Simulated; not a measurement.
# Ho4InGe4Rh2, BLYP +U: a self-consistent calculation at fixed positions

Program: an electronic-structure code (development build), plane waves with its own PAW datasets. The cell is a known structure type with other elements put in, at an estimated volume. It was generated, and needn't be a real material.

## Input

Lengths are in Å, energies in eV and positions fractional. Keys for the starting density, mixing and convergence are left out.

```yaml
crystal:
  lattice:
    - [0.0, 4.255577, 0.0]
    - [7.769528, -2.127788, 0.0]
    - [2.254735, 0.0, -6.699817]
  atoms:
    - { symbol: Ho, position: [0.40864, 0.81728, 0.38996] }
    - { symbol: Ho, position: [0.59136, 0.18272, 0.61004] }
    - { symbol: Ho, position: [0.34464, 0.68928, 0.93711] }
    - { symbol: Ho, position: [0.65536, 0.31072, 0.06289] }
    - { symbol: In, position: [0.0, 0.0, 0.0] }
    - { symbol: Ge, position: [0.20256, 0.40512, 0.7317] }
    - { symbol: Ge, position: [0.79744, 0.59488, 0.2683] }
    - { symbol: Ge, position: [0.06447, 0.12894, 0.338] }
    - { symbol: Ge, position: [0.93553, 0.87106, 0.662] }
    - { symbol: Rh, position: [0.21701, 0.43402, 0.3573] }
    - { symbol: Rh, position: [0.78299, 0.56598, 0.6427] }
kpoints:
  mp_grid: { grid: [5, 3, 3], shift: [0.0, 0.5, 0.0] }
magnetization:
  spin_polarized: false
scf:
  occupations: { method: fermi_dirac }
hamiltonian:
  pseudopotentials: { kind: paw }
  xc: blyp
  hubbard:
    projectors: all-electron-ortho-atomic
    sites: [{ species: Ho, l: f, u: 6.09, j: 0.64 }]
basis:
  ecutwfc: 420
```

## Result

- Free energy: -81023.9161 eV per cell, -7365.8106 eV per atom (its zero depends on the PAW datasets)
- Energy extrapolated to zero smearing: -81023.6410 eV per cell
- Valence electrons: 187
- k-points at the start of the run: 23
- Spin: not polarised

Electrons near each atom are the smooth valence density's integral over a sphere (radii in Å: Ho 1.40, In 1.40, Ge 1.40, Rh 1.40). The spheres may overlap, only waves up to 11 Å⁻¹ are summed, and the values aren't ionic charges.

| Atom | Electrons |
|---|---|
| Ho 1 | 18.99 |
| Ho 2 | 18.99 |
| Ho 3 | 18.98 |
| Ho 4 | 18.98 |
| In 5 | 11.53 |
| Ge 6 | 13.29 |
| Ge 7 | 13.29 |
| Ge 8 | 13.31 |
| Ge 9 | 13.31 |
| Rh 10 | 16.54 |
| Rh 11 | 16.54 |

Eigenvalues of the Hubbard occupation matrices (for one spin):

- Ho 1 4f: 0.01 0.23 1.00 1.00 1.00 1.00 1.00
- Ho 2 4f: 0.01 0.23 1.00 1.00 1.00 1.00 1.00
- Ho 3 4f: 0.01 0.25 1.00 1.00 1.00 1.00 1.00
- Ho 4 4f: 0.01 0.25 1.00 1.00 1.00 1.00 1.00

Long-wave Fourier components of the smooth valence density, as its integral over the cell times exp(-iG·r), in electrons:

| h k l | d, Å | Re | Im |
|---|---|---|---|
| 0 1 0 | 7.364 | -19.1 | 0.00 |
| 0 0 1 | 6.700 | -18.5 | 0.00 |
| 0 1 1 | 5.999 | -5.45 | 0.00 |
| 0 1 -1 | 4.317 | -0.21 | 0.00 |
| 1 0 0 | 4.088 | -2.88 | 0.00 |
| 1 -1 0 | 4.088 | -2.88 | 0.00 |
| 0 2 1 | 3.775 | -7.97 | 0.00 |
| 0 2 0 | 3.682 | -9.83 | 0.00 |
| 1 -1 -1 | 3.636 | -8.08 | 0.00 |
| 1 0 1 | 3.636 | -8.09 | 0.00 |
| 0 1 2 | 3.499 | -7.36 | 0.00 |
| 1 0 -1 | 3.360 | 4.53 | 0.00 |
| 1 -1 1 | 3.360 | 4.53 | 0.00 |
| 0 0 2 | 3.350 | -0.47 | 0.00 |

A later search on this cell and these settings reached a state 1.0 meV per atom lower, so the state above isn't the ground state.
